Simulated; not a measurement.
# SnBr4, r2SCAN: a self-consistent calculation at fixed positions

Program: an electronic-structure code (development build), plane waves with its own PAW datasets. The cell is a known structure type with other elements put in, at an estimated volume. It was generated, and needn't be a real material.

## Input

Lengths are in Å, energies in eV and positions fractional. Keys for the starting density, mixing and convergence are left out.

```yaml
crystal:
  lattice:
    - [5.565191, 0.0, 0.0]
    - [0.0, 5.565191, 0.0]
    - [0.0, 0.0, 5.565191]
  atoms:
    - { symbol: Sn, position: [0.0, 0.0, 0.0] }
    - { symbol: Br, position: [0.25, 0.25, 0.25] }
    - { symbol: Br, position: [0.75, 0.75, 0.25] }
    - { symbol: Br, position: [0.25, 0.75, 0.75] }
    - { symbol: Br, position: [0.75, 0.25, 0.75] }
kpoints:
  mp_grid: { grid: [3, 3, 3], shift: [0.0, 0.0, 0.0] }
magnetization:
  spin_polarized: false
scf:
  occupations: { method: gaussian, width: 0.0122 }
  lower_state_search: "off"
hamiltonian:
  pseudopotentials: { kind: paw }
  xc: r2scan
basis:
  ecutwfc: 500
```

## Result

- Free energy: -17213.7401 eV per cell, -3442.7480 eV per atom (its zero depends on the PAW datasets)
- Energy extrapolated to zero smearing: -17213.7401 eV per cell
- Valence electrons: 42
- k-points at the start of the run: 4
- Spin: not polarised

Electrons near each atom are the smooth valence density's integral over a sphere (radii in Å: Sn 1.40, Br 1.40). The spheres may overlap, only waves up to 11 Å⁻¹ are summed, and the values aren't ionic charges.

| Atom | Electrons |
|---|---|
| Sn 1 | 12.39 |
| Br 2 | 6.12 |
| Br 3 | 6.12 |
| Br 4 | 6.12 |
| Br 5 | 6.12 |

Long-wave Fourier components of the smooth valence density, as the integral over the cell of the density times exp(-iG·r), in electrons:

| h k l | d, Å | Re | Im |
|---|---|---|---|
| 0 0 1 | 5.565 | 11.4 | 0.00 |
| 0 1 0 | 5.565 | 11.4 | 0.00 |
| 1 0 0 | 5.565 | 11.4 | 0.00 |
| 0 1 1 | 3.935 | 9.49 | 0.00 |
| 0 1 -1 | 3.935 | 9.49 | 0.00 |
| 1 0 1 | 3.935 | 9.49 | 0.00 |
| 1 0 -1 | 3.935 | 9.49 | 0.00 |
| 1 1 0 | 3.935 | 9.49 | 0.00 |
| 1 -1 0 | 3.935 | 9.49 | 0.00 |
| 1 1 1 | 3.213 | 8.54 | 12.9 |
| 1 1 -1 | 3.213 | 8.54 | -12.9 |
| 1 -1 1 | 3.213 | 8.54 | -12.9 |
| 1 -1 -1 | 3.213 | 8.54 | 12.9 |
| 0 0 2 | 2.783 | -2.16 | 0.00 |

This state isn't known to be the ground state.
